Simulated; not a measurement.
# Ta2I4O2, a composed functional: a self-consistent calculation at fixed positions

Program: an electronic-structure code (development build), plane waves with its own PAW datasets. The cell is strained, with displaced atoms. It was generated, and needn't be a real material.

## Input

Lengths are in Å, energies in eV and positions fractional. Keys for the starting density, mixing and convergence are left out.

```yaml
crystal:
  lattice:
    - [0.073263, 3.827917, -0.078119]
    - [7.212978, -1.768818, -0.235391]
    - [2.129627, 0.183093, -7.331029]
  atoms:
    - { symbol: Ta, position: [0.022634, 0.012846, 0.675931] }
    - { symbol: Ta, position: [0.981109, 0.000797, 0.27697] }
    - { symbol: I, position: [0.132174, 0.25066, 0.950384] }
    - { symbol: I, position: [0.850737, 0.750197, 0.083008] }
    - { symbol: I, position: [0.179707, 0.325332, 0.409828] }
    - { symbol: I, position: [0.851906, 0.687683, 0.57049] }
    - { symbol: O, position: [0.516346, 0.002746, 0.722268] }
    - { symbol: O, position: [0.504666, 0.01513, 0.296718] }
kpoints:
  mp_grid: { grid: [5, 3, 3], shift: [0.5, 0.5, 0.5] }
magnetization:
  spin_polarized: false
scf:
  occupations: { method: methfessel_paxton, width: 0.0174 }
  lower_state_search: "off"
hamiltonian:
  pseudopotentials: { kind: paw }
  xc: { exchange: rpw86, correlation: pbe }
basis:
  ecutwfc: 420
```

## Result

- Free energy: -51421.8753 eV per cell, -6427.7344 eV per atom (its zero depends on the PAW datasets)
- Energy extrapolated to zero smearing: -51421.8753 eV per cell
- Valence electrons: 106
- k-points at the start of the run: 23
- Spin: not polarised

Electrons near each atom are the smooth valence density's integral over a sphere (radii in Å: Ta 1.40, I 1.40, O 0.95). The spheres may overlap, only waves up to 11 Å⁻¹ are summed, and the values aren't ionic charges.

| Atom | Electrons |
|---|---|
| Ta 1 | 11.49 |
| Ta 2 | 11.75 |
| I 3 | 15.22 |
| I 4 | 15.18 |
| I 5 | 15.25 |
| I 6 | 15.22 |
| O 7 | 5.77 |
| O 8 | 5.82 |

Long-wave Fourier components of the smooth valence density, as the integral over the cell of the density times exp(-iG·r), in electrons:

| h k l | d, Å | Re | Im |
|---|---|---|---|
| 0 0 1 | 7.241 | -8.41 | -5.49 |
| 0 1 0 | 6.884 | 20.8 | -1.07 |
| 0 1 1 | 6.022 | 0.78 | -1.63 |
| 0 1 -1 | 4.353 | 2.00 | -1.97 |
| 0 1 2 | 3.722 | 8.84 | -4.42 |
| 1 0 0 | 3.709 | 33.1 | 0.10 |
| 1 -1 0 | 3.660 | 37.2 | 0.89 |
| 0 0 2 | 3.621 | 7.08 | -4.34 |
| 0 2 1 | 3.574 | -6.09 | 2.15 |
| 1 0 1 | 3.477 | -0.32 | -1.01 |
| 0 2 0 | 3.442 | -12.8 | -1.05 |
| 1 -1 -1 | 3.330 | -1.50 | 6.62 |
| 1 -1 1 | 3.206 | 5.87 | -1.20 |
| 1 0 -1 | 3.149 | 1.23 | 2.01 |

This state isn't known to be the ground state.
